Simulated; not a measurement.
# Sr2PbN2, B3LYP: a self-consistent calculation at fixed positions

Program: an electronic-structure code (development build), plane waves with its own PAW datasets. The cell is a crystal's, with a point defect. It was generated, and needn't be a real material.

## Input

Lengths are in Å, energies in eV and positions fractional. Keys for the starting density, mixing and convergence are left out.

```yaml
crystal:
  lattice:
    - [0.049454, 3.896629, -0.13333]
    - [4.238959, 0.049454, 0.053733]
    - [2.054102, 2.196623, -7.010371]
  atoms:
    - { symbol: Sr, position: [0.342886, 0.37506, 0.308529] }
    - { symbol: Sr, position: [0.650522, 0.726936, 0.664906] }
    - { symbol: Pb, position: [0.001922, 0.028905, 0.997001] }
    - { symbol: "N", position: [0.096045, 0.130231, 0.717338] }
    - { symbol: "N", position: [0.904075, 0.839113, 0.277571] }
kpoints:
  mp_grid: { grid: [3, 3, 2], shift: [0, 0, 0] }
magnetization:
  spin_polarized: false
scf:
  occupations: { method: fermi_dirac }
hamiltonian:
  pseudopotentials: { kind: paw }
  xc: b3lyp
basis:
  ecutwfc: 420
```

## Result

The hybrid ran on the mesh above. Its free energy and density were then corrected to a 5×5×3 mesh, by adding the change that a BLYP run showed between the two meshes.

- Free energy: -19804.4297 eV per cell, -3960.8859 eV per atom (its zero depends on the PAW datasets)
- Valence electrons: 44
- k-points at the start of the run: 10
- Spin: not polarised

Electrons near each atom are the smooth valence density's integral over a sphere (radii in Å: Sr 1.40, Pb 1.40, N 1.02). The spheres may overlap, only waves up to 11 Å⁻¹ are summed, and the values aren't ionic charges.

| Atom | Electrons |
|---|---|
| Sr 1 | 8.04 |
| Sr 2 | 8.04 |
| Pb 3 | 12.43 |
| N 4 | 4.79 |
| N 5 | 4.79 |

Long-wave Fourier components of the smooth valence density, as its integral over the cell times exp(-iG·r), in electrons:

| h k l | d, Å | Re | Im |
|---|---|---|---|
| 0 0 1 | 6.957 | 3.19 | -0.39 |
| 0 1 0 | 4.084 | 9.28 | 0.47 |
| 0 1 1 | 4.023 | 7.63 | 0.77 |
| 1 0 1 | 3.812 | 6.70 | -0.50 |
| 1 0 0 | 3.683 | 9.10 | -0.24 |
| 0 0 2 | 3.478 | -5.47 | -1.04 |
| 0 1 -1 | 3.171 | 10.1 | -6.09 |
| 0 1 2 | 3.087 | 10.5 | -3.44 |
| 1 0 2 | 3.083 | 9.93 | 1.75 |
| 1 1 1 | 2.902 | 22.4 | -2.38 |
| 1 0 -1 | 2.887 | 11.0 | -0.69 |
| 1 -1 0 | 2.829 | 21.3 | 3.37 |
| 1 1 2 | 2.709 | 0.67 | -0.95 |
| 1 -1 1 | 2.684 | -0.72 | -0.38 |

This state isn't known to be the ground state.
